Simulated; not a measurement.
# Li9Al4, r2SCAN: a self-consistent calculation at fixed positions

Program: an electronic-structure code (development build), plane waves with its own PAW datasets. The cell is strained, with displaced atoms. It was generated, and needn't be a real material.

## Input

Lengths are in Å, energies in eV and positions fractional. Keys for the starting density, mixing and convergence are left out.

```yaml
crystal:
  lattice:
    - [-0.044313, 4.384241, -0.082287]
    - [-7.755215, -2.208625, 5.010768]
    - [1.682341, -0.110843, 5.071027]
  atoms:
    - { symbol: Li, position: [0.811865, 0.557933, 0.851165] }
    - { symbol: Li, position: [0.302736, 0.482897, 0.166402] }
    - { symbol: Al, position: [0.902368, 0.723644, 0.226381] }
    - { symbol: Al, position: [0.155343, 0.290977, 0.768381] }
    - { symbol: Li, position: [0.962575, 0.827345, 0.572618] }
    - { symbol: Li, position: [0.052976, 0.184538, 0.321514] }
    - { symbol: Li, position: [0.477633, 0.062179, 0.705813] }
    - { symbol: Li, position: [0.464024, 0.945331, 0.323424] }
    - { symbol: Al, position: [0.615367, 0.229164, 0.080714] }
    - { symbol: Al, position: [0.389745, 0.760306, 0.901534] }
    - { symbol: Li, position: [0.66688, 0.391734, 0.458439] }
    - { symbol: Li, position: [0.363619, 0.628193, 0.579035] }
    - { symbol: Li, position: [0.012282, 0.984388, 0.029959] }
kpoints:
  mp_grid: { grid: [4, 2, 4], shift: [0.5, 0.0, 0.0] }
magnetization:
  spin_polarized: false
scf:
  occupations: { method: gaussian, width: 0.0898 }
  lower_state_search: "off"
hamiltonian:
  pseudopotentials: { kind: paw }
  xc: r2scan
basis:
  ecutwfc: 500
```

## Result

- Free energy: -4008.2267 eV per cell, -308.3251 eV per atom (its zero depends on the PAW datasets)
- Energy extrapolated to zero smearing: -4008.2225 eV per cell
- Valence electrons: 39
- k-points at the start of the run: 16
- Spin: not polarised

Electrons near each atom are the smooth valence density's integral over a sphere (radii in Å: Li 1.40, Al 1.40). The spheres may overlap, only waves up to 11 Å⁻¹ are summed, and the values aren't ionic charges.

| Atom | Electrons |
|---|---|
| Li 1 | 2.71 |
| Li 2 | 2.70 |
| Al 3 | 2.02 |
| Al 4 | 1.93 |
| Li 5 | 2.92 |
| Li 6 | 2.86 |
| Li 7 | 2.67 |
| Li 8 | 2.74 |
| Al 9 | 2.02 |
| Al 10 | 2.03 |
| Li 11 | 2.70 |
| Li 12 | 2.82 |
| Li 13 | 2.81 |

Long-wave Fourier components of the smooth valence density, as its integral over the cell times exp(-iG·r), in electrons:

| h k l | d, Å | Re | Im |
|---|---|---|---|
| 0 1 0 | 8.946 | 0.36 | 1.07 |
| 0 0 1 | 5.176 | -0.87 | -0.89 |
| 0 1 1 | 5.050 | -1.68 | -1.55 |
| 0 2 0 | 4.473 | 1.46 | -0.53 |
| 1 0 0 | 4.263 | -0.49 | -1.33 |
| 1 -1 0 | 4.249 | 0.88 | -1.61 |
| 0 1 -1 | 4.067 | 2.21 | 0.37 |
| 0 2 1 | 3.890 | 4.64 | -1.95 |
| 1 1 0 | 3.543 | 1.59 | -0.32 |
| 1 -2 0 | 3.519 | -1.81 | -0.96 |
| 1 -1 -1 | 3.456 | -1.35 | 1.94 |
| 1 0 1 | 3.319 | 0.88 | -1.05 |
| 1 0 -1 | 3.262 | 3.51 | 0.67 |
| 1 -2 -1 | 3.187 | -0.71 | -0.96 |

This state isn't known to be the ground state.
